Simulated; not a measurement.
# O6Ge6Li, r2SCAN: a self-consistent calculation at fixed positions

Program: an electronic-structure code (development build), plane waves with its own PAW datasets. The cell is a known structure type with other elements put in, at an estimated volume, with no exact symmetry. It was generated, and needn't be a real material.

## Input

Lengths are in Å, energies in eV and positions fractional. Keys for the starting density, mixing and convergence are left out.

```yaml
crystal:
  lattice:
    - [4.80110248, 0.0088301, -0.00227573]
    - [-2.39290464, 4.21873796, 0.02236311]
    - [-0.0034843, 0.03752493, 7.36340086]
  atoms:
    - { symbol: O, position: [0.480556, 0.980407, 0.277942] }
    - { symbol: O, position: [0.47156, 0.494891, 0.281322] }
    - { symbol: O, position: [0.982978, 0.455668, 0.237363] }
    - { symbol: O, position: [0.999924, 0.518081, 0.743841] }
    - { symbol: O, position: [0.503918, 0.458664, 0.750645] }
    - { symbol: O, position: [0.500973, 0.005495, 0.734592] }
    - { symbol: Ge, position: [0.985763, 0.006661, 0.360787] }
    - { symbol: Ge, position: [0.983463, 0.006447, 0.661377] }
    - { symbol: Ge, position: [0.344678, 0.650337, 0.479672] }
    - { symbol: Ge, position: [0.673651, 0.358157, 0.488664] }
    - { symbol: Li, position: [0.008042, 0.014098, 0.002048] }
    - { symbol: Ge, position: [0.319327, 0.644178, 0.005026] }
    - { symbol: Ge, position: [0.743954, 0.346474, 0.971034] }
kpoints:
  mp_grid: { grid: [4, 4, 3], shift: [0.0, 0.0, 0.5] }
magnetization:
  spin_polarized: false
scf:
  occupations: { method: cold, width: 0.2338 }
  lower_state_search: "off"
hamiltonian:
  pseudopotentials: { kind: paw }
  xc: r2scan
basis:
  ecutwfc: 500
```

## Result

- Free energy: -29414.2957 eV per cell, -2262.6381 eV per atom (its zero depends on the PAW datasets)
- Energy extrapolated to zero smearing: -29414.2994 eV per cell
- Valence electrons: 123
- k-points at the start of the run: 26
- Spin: not polarised

Electrons near each atom are the smooth valence density's integral over a sphere (radii in Å: O 0.95, Ge 1.40, Li 1.40). The spheres may overlap, only waves up to 11 Å⁻¹ are summed, and the values aren't ionic charges.

| Atom | Electrons |
|---|---|
| O 1 | 5.59 |
| O 2 | 5.68 |
| O 3 | 5.58 |
| O 4 | 5.61 |
| O 5 | 5.54 |
| O 6 | 5.51 |
| Ge 7 | 12.99 |
| Ge 8 | 12.91 |
| Ge 9 | 13.31 |
| Ge 10 | 12.98 |
| Li 11 | 2.79 |
| Ge 12 | 12.79 |
| Ge 13 | 13.06 |

Long-wave Fourier components of the smooth valence density, as its integral over the cell times exp(-iG·r), in electrons:

| h k l | d, Å | Re | Im |
|---|---|---|---|
| 0 0 1 | 7.363 | -14.9 | 0.58 |
| 0 1 0 | 4.223 | -12.4 | -3.00 |
| 1 0 0 | 4.180 | -2.38 | 2.93 |
| 1 -1 0 | 4.167 | -8.50 | 6.17 |
| 0 0 2 | 3.682 | 7.63 | 9.65 |
| 0 1 1 | 3.679 | -8.34 | 0.73 |
| 0 1 -1 | 3.647 | -12.9 | -1.63 |
| 1 0 1 | 3.642 | -5.95 | 0.99 |
| 1 -1 -1 | 3.636 | -20.7 | 1.31 |
| 1 0 -1 | 3.629 | 1.79 | -2.58 |
| 1 -1 1 | 3.618 | -10.1 | 1.37 |
| 0 1 2 | 2.789 | -15.4 | -1.08 |
| 1 0 2 | 2.769 | -11.9 | -3.27 |
| 1 -1 -2 | 2.767 | -14.4 | 3.77 |

This state isn't known to be the ground state.
